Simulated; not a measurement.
# Be3Te6, a composed functional: a self-consistent calculation at fixed positions

Program: an electronic-structure code (development build), plane waves with its own PAW datasets. The cell is a known structure type with other elements put in, at an estimated volume. It was generated, and needn't be a real material.

## Input

Lengths are in Å, energies in eV and positions fractional. Keys for the starting density, mixing and convergence are left out.

```yaml
crystal:
  lattice:
    - [3.300151, 5.716024, 0.0]
    - [-3.300151, 5.716024, 0.0]
    - [0.0, 0.0, 7.246863]
  atoms:
    - { symbol: Be, position: [0.5, 0.5, 0.0] }
    - { symbol: Be, position: [0.5, 0.0, 0.33333] }
    - { symbol: Be, position: [0.0, 0.5, 0.66667] }
    - { symbol: Te, position: [0.211, 0.211, 0.5] }
    - { symbol: Te, position: [0.789, 0.422, 0.83333] }
    - { symbol: Te, position: [0.578, 0.211, 0.16667] }
    - { symbol: Te, position: [0.789, 0.789, 0.5] }
    - { symbol: Te, position: [0.211, 0.578, 0.83333] }
    - { symbol: Te, position: [0.422, 0.789, 0.16667] }
kpoints:
  mp_grid: { grid: [2, 2, 2], shift: [0, 0, 0] }
magnetization:
  spin_polarized: false
scf:
  occupations: { method: fermi_dirac, width: 0.0655 }
hamiltonian:
  pseudopotentials: { kind: paw }
  xc: { preset: r2scan0, exx: 0.162 }
basis:
  ecutwfc: 500
```

## Result

The hybrid ran on the mesh above. Its free energy and density were then corrected to a 3×3×3 mesh, by adding the change that an r2SCAN run showed between the two meshes.

- Free energy: -42240.3062 eV per cell, -4693.3674 eV per atom (its zero depends on the PAW datasets)
- Valence electrons: 102
- k-points at the start of the run: 4
- Spin: not polarised

Electrons near each atom are the smooth valence density's integral over a sphere (radii in Å: Be 1.31, Te 1.40). The spheres may overlap, only waves up to 11 Å⁻¹ are summed, and the values aren't ionic charges.

| Atom | Electrons |
|---|---|
| Be 1 | 3.30 |
| Be 2 | 3.30 |
| Be 3 | 3.30 |
| Te 4 | 14.30 |
| Te 5 | 14.30 |
| Te 6 | 14.30 |
| Te 7 | 14.30 |
| Te 8 | 14.30 |
| Te 9 | 14.30 |

Long-wave Fourier components of the smooth valence density, as its integral over the cell times exp(-iG·r), in electrons:

| h k l | d, Å | Re | Im |
|---|---|---|---|
| 0 1 0 | 5.716 | -12.1 | 0.00 |
| 1 0 0 | 5.716 | -12.1 | 0.00 |
| 1 1 0 | 5.716 | -12.1 | 0.00 |
| 0 1 1 | 4.488 | -15.0 | -25.9 |
| 0 1 -1 | 4.488 | -15.0 | 25.9 |
| 1 0 1 | 4.488 | -15.0 | 25.9 |
| 1 0 -1 | 4.488 | -15.0 | -25.9 |
| 1 1 1 | 4.488 | 29.9 | 0.00 |
| 1 1 -1 | 4.488 | 29.9 | 0.00 |
| 1 2 0 | 3.300 | -7.67 | 0.00 |
| 1 -1 0 | 3.300 | -7.67 | 0.00 |
| 2 1 0 | 3.300 | -7.67 | 0.00 |
| 0 1 2 | 3.060 | 10.0 | -17.4 |
| 0 1 -2 | 3.060 | 10.0 | 17.4 |

This state isn't known to be the ground state.
